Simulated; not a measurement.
# TbBi2BrO4, a composed functional: a self-consistent calculation at fixed positions

Program: an electronic-structure code (development build), plane waves with its own PAW datasets. The cell is a slab in vacuum. It was generated, and needn't be a real material.

## Input

Lengths are in Å, energies in eV and positions fractional. Keys for the starting density, mixing and convergence are left out.

```yaml
crystal:
  lattice:
    - [9.240908, 0.0, 0.0]
    - [0.001498, 3.980271, 0.0]
    - [0.0, 0.0, 11.853683]
  atoms:
    - { symbol: Tb, position: [0.036734, 0.071535, 0.09417] }
    - { symbol: Bi, position: [0.713025, 0.482459, 0.257119] }
    - { symbol: Bi, position: [0.268784, 0.52661, 0.251172] }
    - { symbol: Br, position: [0.498406, 0.08151, 0.100591] }
    - { symbol: O, position: [0.835667, 0.533285, 0.102208] }
    - { symbol: O, position: [0.836591, 0.028013, 0.218934] }
    - { symbol: O, position: [0.197035, 0.554119, 0.088104] }
    - { symbol: O, position: [0.185825, 0.031642, 0.258111] }
kpoints:
  mp_grid: { grid: [2, 5, 1], shift: [0.5, 0.0, 0.0] }
magnetization:
  spin_polarized: true
scf:
  occupations: { method: fermi_dirac }
hamiltonian:
  pseudopotentials: { kind: paw }
  xc: { exchange: r2scan, correlation: pbe }
basis:
  ecutwfc: 500
```

## Result

- Free energy: -39840.7303 eV per cell, -4980.0913 eV per atom (its zero depends on the PAW datasets)
- Energy extrapolated to zero smearing: -39840.7258 eV per cell
- Valence electrons: 80
- k-points at the start of the run: 5
- Spin: collinear
- Total spin moment of the cell: about 6.0 μB

Electrons near each atom are the smooth valence density's integral over a sphere (radii in Å: Tb 1.40, Bi 1.40, Br 1.40, O 0.95). The spheres may overlap, only waves up to 11 Å⁻¹ are summed, and the values aren't ionic charges. The spin moments are the program's own, from other spheres that don't overlap.

| Atom | Electrons | Spin moment, μB |
|---|---|---|
| Tb 1 | 16.50 | 5.89 |
| Bi 2 | 12.62 | 0.00 |
| Bi 3 | 12.83 | 0.00 |
| Br 4 | 6.04 | 0.00 |
| O 5 | 5.56 | 0.02 |
| O 6 | 5.60 | 0.00 |
| O 7 | 5.68 | 0.00 |
| O 8 | 5.75 | -0.01 |

Long-wave Fourier components of the smooth valence density, as its integral over the cell times exp(-iG·r), in electrons:

| h k l | d, Å | Re | Im |
|---|---|---|---|
| 0 0 1 | 11.854 | 30.6 | -61.0 |
| 1 0 0 | 9.241 | 16.1 | -5.11 |
| 1 0 1 | 7.288 | 10.3 | -12.2 |
| 1 0 -1 | 7.288 | 15.9 | 6.17 |
| 0 0 2 | 5.927 | -23.4 | -31.4 |
| 1 0 2 | 4.989 | 2.76 | -15.7 |
| 1 0 -2 | 4.989 | 6.47 | 13.0 |
| 2 0 0 | 4.620 | -15.6 | -6.25 |
| 2 0 1 | 4.305 | 4.91 | 16.6 |
| 2 0 -1 | 4.305 | 12.4 | -22.2 |
| 0 1 0 | 3.980 | -3.36 | -6.58 |
| 0 0 3 | 3.951 | -6.76 | 1.50 |
| 0 1 1 | 3.773 | 1.44 | 1.38 |
| 0 1 -1 | 3.773 | 9.93 | -9.66 |

This state isn't known to be the ground state. An open f shell has many self-consistent states, and a run often ends in a higher one.
